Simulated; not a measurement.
# Bi2O4ClGd, r2SCAN: a self-consistent calculation at fixed positions

Program: an electronic-structure code (development build), plane waves with its own PAW datasets. The cell is strained, with displaced atoms. It was generated, and needn't be a real material.

## Input

Lengths are in Å, energies in eV and positions fractional. Keys for the starting density, mixing and convergence are left out.

```yaml
crystal:
  lattice:
    - [3.861326, -0.019506, -0.032939]
    - [-0.019506, 3.947687, 0.013677]
    - [-0.075825, 0.031483, 8.859615]
  atoms:
    - { symbol: Bi, position: [0.523118, 0.494852, 0.713952] }
    - { symbol: Bi, position: [0.495666, 0.504775, 0.283449] }
    - { symbol: O, position: [0.497786, 0.004356, 0.838247] }
    - { symbol: O, position: [0.002959, 0.488143, 0.846067] }
    - { symbol: O, position: [0.502256, 0.00324, 0.155863] }
    - { symbol: O, position: [0.992992, 0.509127, 0.152247] }
    - { symbol: Cl, position: [0.993798, 0.996205, 0.502915] }
    - { symbol: Gd, position: [0.022409, 0.992202, 0.997296] }
kpoints:
  mp_grid: { grid: [5, 5, 2], shift: [0.5, 0.0, 0.5] }
magnetization:
  spin_polarized: false
scf:
  occupations: { method: cold, width: 0.0206 }
  lower_state_search: standard
hamiltonian:
  pseudopotentials: { kind: paw }
  xc: r2scan
basis:
  ecutwfc: 500
```

## Result

- Free energy: -37524.3799 eV per cell, -4690.5475 eV per atom (its zero depends on the PAW datasets)
- Energy extrapolated to zero smearing: -37524.3799 eV per cell
- Valence electrons: 79
- k-points at the start of the run: 25
- Spin: not polarised

Electrons near each atom are the smooth valence density's integral over a sphere (radii in Å: Bi 1.40, O 0.95, Cl 1.28, Gd 1.40). The spheres may overlap, only waves up to 11 Å⁻¹ are summed, and the values aren't ionic charges.

| Atom | Electrons |
|---|---|
| Bi 1 | 12.67 |
| Bi 2 | 12.65 |
| O 3 | 5.71 |
| O 4 | 5.72 |
| O 5 | 5.71 |
| O 6 | 5.71 |
| Cl 7 | 6.21 |
| Gd 8 | 15.82 |

Long-wave Fourier components of the smooth valence density, as its integral over the cell times exp(-iG·r), in electrons:

| h k l | d, Å | Re | Im |
|---|---|---|---|
| 0 0 1 | 8.858 | 17.2 | 0.51 |
| 0 0 2 | 4.429 | -8.73 | -0.25 |
| 0 1 0 | 3.947 | -2.15 | 0.38 |
| 1 0 0 | 3.861 | -2.14 | -0.32 |
| 0 1 1 | 3.615 | 12.6 | 0.70 |
| 0 1 -1 | 3.596 | 10.3 | -0.08 |
| 1 0 -1 | 3.562 | 13.0 | -2.33 |
| 1 0 1 | 3.517 | 10.7 | -1.66 |
| 0 1 2 | 2.957 | 27.5 | 1.07 |
| 0 0 3 | 2.953 | -1.26 | 0.32 |
| 0 1 -2 | 2.937 | 26.5 | 0.36 |
| 1 0 -2 | 2.935 | 26.9 | -2.65 |
| 1 0 2 | 2.886 | 28.4 | -1.57 |
| 1 -1 0 | 2.774 | 9.77 | -2.90 |

This state isn't known to be the ground state.
